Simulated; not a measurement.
# Ba3Zn2Sb4, RPBE: a self-consistent calculation at fixed positions

Program: an electronic-structure code (development build), plane waves with its own PAW datasets. The cell is a known structure type with other elements put in, at an estimated volume, with no exact symmetry. It was generated, and needn't be a real material.

## Input

Lengths are in Å, energies in eV and positions fractional. Keys for the starting density, mixing and convergence are left out.

```yaml
crystal:
  lattice:
    - [-0.00388266, 4.65698729, 0.00808031]
    - [8.78925867, -2.33579543, -0.00870632]
    - [2.95440884, -0.01438926, -6.88871556]
  atoms:
    - { symbol: Ba, position: [0.107243, 0.270732, 0.427683] }
    - { symbol: Ba, position: [0.847559, 0.708521, 0.589927] }
    - { symbol: Ba, position: [0.008353, 0.011974, 0.997947] }
    - { symbol: Zn, position: [0.340865, 0.654674, 0.982629] }
    - { symbol: Zn, position: [0.667665, 0.342278, 0.014274] }
    - { symbol: Sb, position: [0.169577, 0.394994, 0.850639] }
    - { symbol: Sb, position: [0.773804, 0.577616, 0.153993] }
    - { symbol: Sb, position: [0.497957, 0.981959, 0.694091] }
    - { symbol: Sb, position: [0.530515, 0.026988, 0.308843] }
kpoints:
  mp_grid: { grid: [4, 3, 3], shift: [0.0, 0.0, 0.5] }
magnetization:
  spin_polarized: false
scf:
  occupations: { method: fermi_dirac }
  lower_state_search: "off"
hamiltonian:
  pseudopotentials: { kind: paw }
  xc: rpbe
basis:
  ecutwfc: 420
```

## Result

- Free energy: -50504.8674 eV per cell, -5611.6519 eV per atom (its zero depends on the PAW datasets)
- Energy extrapolated to zero smearing: -50504.8516 eV per cell
- Valence electrons: 114
- k-points at the start of the run: 19
- Spin: not polarised

Electrons near each atom are the smooth valence density's integral over a sphere (radii in Å: Ba 1.40, Zn 1.40, Sb 1.40). The spheres may overlap, only waves up to 11 Å⁻¹ are summed, and the values aren't ionic charges.

| Atom | Electrons |
|---|---|
| Ba 1 | 7.41 |
| Ba 2 | 7.37 |
| Ba 3 | 7.46 |
| Zn 4 | 11.25 |
| Zn 5 | 11.35 |
| Sb 6 | 13.31 |
| Sb 7 | 13.29 |
| Sb 8 | 13.24 |
| Sb 9 | 13.25 |

Long-wave Fourier components of the smooth valence density, as its integral over the cell times exp(-iG·r), in electrons:

| h k l | d, Å | Re | Im |
|---|---|---|---|
| 0 1 0 | 8.074 | -3.23 | -3.74 |
| 0 0 1 | 6.887 | 22.3 | 0.93 |
| 0 1 1 | 6.707 | -25.0 | -0.39 |
| 1 -1 0 | 4.475 | -13.2 | 2.94 |
| 1 0 0 | 4.474 | -12.1 | 4.47 |
| 0 1 -1 | 4.445 | -22.6 | -1.64 |
| 0 2 1 | 4.301 | -14.0 | -1.05 |
| 0 2 0 | 4.037 | 18.1 | -1.84 |
| 1 -1 -1 | 3.962 | 18.3 | 0.80 |
| 1 0 1 | 3.948 | 17.4 | 1.55 |
| 0 1 2 | 3.745 | 1.32 | 0.62 |
| 1 0 -1 | 3.583 | -15.2 | -3.07 |
| 1 -1 1 | 3.573 | -12.7 | -1.12 |
| 1 -2 -1 | 3.531 | 17.8 | -0.93 |

This state isn't known to be the ground state.
